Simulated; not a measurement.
# Zn3Ti2Ce, r2SCAN with spin-orbit coupling: a self-consistent calculation at fixed positions

Program: an electronic-structure code (development build), plane waves with its own PAW datasets. The cell is a known structure type with other elements put in, at an estimated volume. It was generated, and needn't be a real material.

## Input

Lengths are in Å, energies in eV and positions fractional. Keys for the starting density, mixing and convergence are left out.

```yaml
crystal:
  lattice:
    - [2.651476, 4.592489, 0.0]
    - [-2.651476, 4.592489, 0.0]
    - [0.0, 0.0, 4.233168]
  atoms:
    - { symbol: Zn, position: [0.5, 0.5, 0.5] }
    - { symbol: Zn, position: [0.5, 0.0, 0.5] }
    - { symbol: Zn, position: [0.0, 0.5, 0.5] }
    - { symbol: Ti, position: [0.3333, 0.3334, 0.0], spin: 1, spin_axis: [0.0, 0.0, 1.0] }
    - { symbol: Ti, position: [0.6666, 0.6667, 0.0], spin: -1, spin_axis: [0.0, 0.0, 1.0] }
    - { symbol: Ce, position: [0.0, 0.0, 0.0], spin: 1, spin_axis: [0.0, 0.0, 1.0] }
kpoints:
  mp_grid: { grid: [4, 4, 4], shift: [0.0, 0.0, 0.5] }
magnetization:
  noncollinear: true
  spin_orbit: true
scf:
  occupations: { method: cold, width: 0.186 }
hamiltonian:
  pseudopotentials: { kind: paw_fr }
  xc: r2scan
basis:
  ecutwfc: 500
```

## Result

- Free energy: -21553.4102 eV per cell, -3592.2350 eV per atom (its zero depends on the PAW datasets)
- Energy extrapolated to zero smearing: -21553.4099 eV per cell
- Valence electrons: 72
- k-points at the start of the run: 32
- Spin: spinor wavefunctions
- Total spin moment of the cell: about (0.0, 0.0, 0.5) μB

Electrons near each atom are the smooth valence density's integral over a sphere (radii in Å: Zn 1.40, Ti 1.40, Ce 1.40). The spheres may overlap, only waves up to 11 Å⁻¹ are summed, and the values aren't ionic charges. The spin moments are the program's own, under a smooth weight round each atom that overlaps its neighbours', so an atom can show some of a neighbour's spin and they needn't add up to the total.

| Atom | Electrons | Spin moment (x, y, z), μB |
|---|---|---|
| Zn 1 | 11.65 | 0.00, 0.00, 0.00 |
| Zn 2 | 11.65 | 0.00, 0.00, 0.00 |
| Zn 3 | 11.65 | 0.00, 0.00, 0.00 |
| Ti 4 | 11.06 | 0.00, 0.00, -0.02 |
| Ti 5 | 11.06 | 0.00, 0.00, -0.02 |
| Ce 6 | 9.37 | 0.00, 0.00, 0.49 |

Long-wave Fourier components of the smooth valence density, as its integral over the cell times exp(-iG·r), in electrons:

| h k l | d, Å | Re | Im |
|---|---|---|---|
| 0 1 0 | 4.593 | -12.0 | 0.00 |
| 1 0 0 | 4.593 | -12.0 | 0.00 |
| 1 1 0 | 4.593 | -12.0 | 0.00 |
| 0 0 1 | 4.233 | -4.20 | 0.00 |
| 0 1 1 | 3.113 | 6.00 | 0.00 |
| 0 1 -1 | 3.113 | 6.00 | 0.00 |
| 1 0 1 | 3.113 | 6.00 | 0.00 |
| 1 0 -1 | 3.113 | 6.00 | 0.00 |
| 1 1 1 | 3.113 | 6.00 | 0.00 |
| 1 1 -1 | 3.113 | 6.00 | 0.00 |
| 1 -1 0 | 2.651 | 8.56 | 0.01 |
| 1 2 0 | 2.651 | 8.56 | 0.00 |
| 2 1 0 | 2.651 | 8.56 | 0.00 |
| 0 2 0 | 2.296 | 18.1 | 0.00 |

This state isn't known to be the ground state. An open f shell has many self-consistent states, and a run often ends in a higher one.
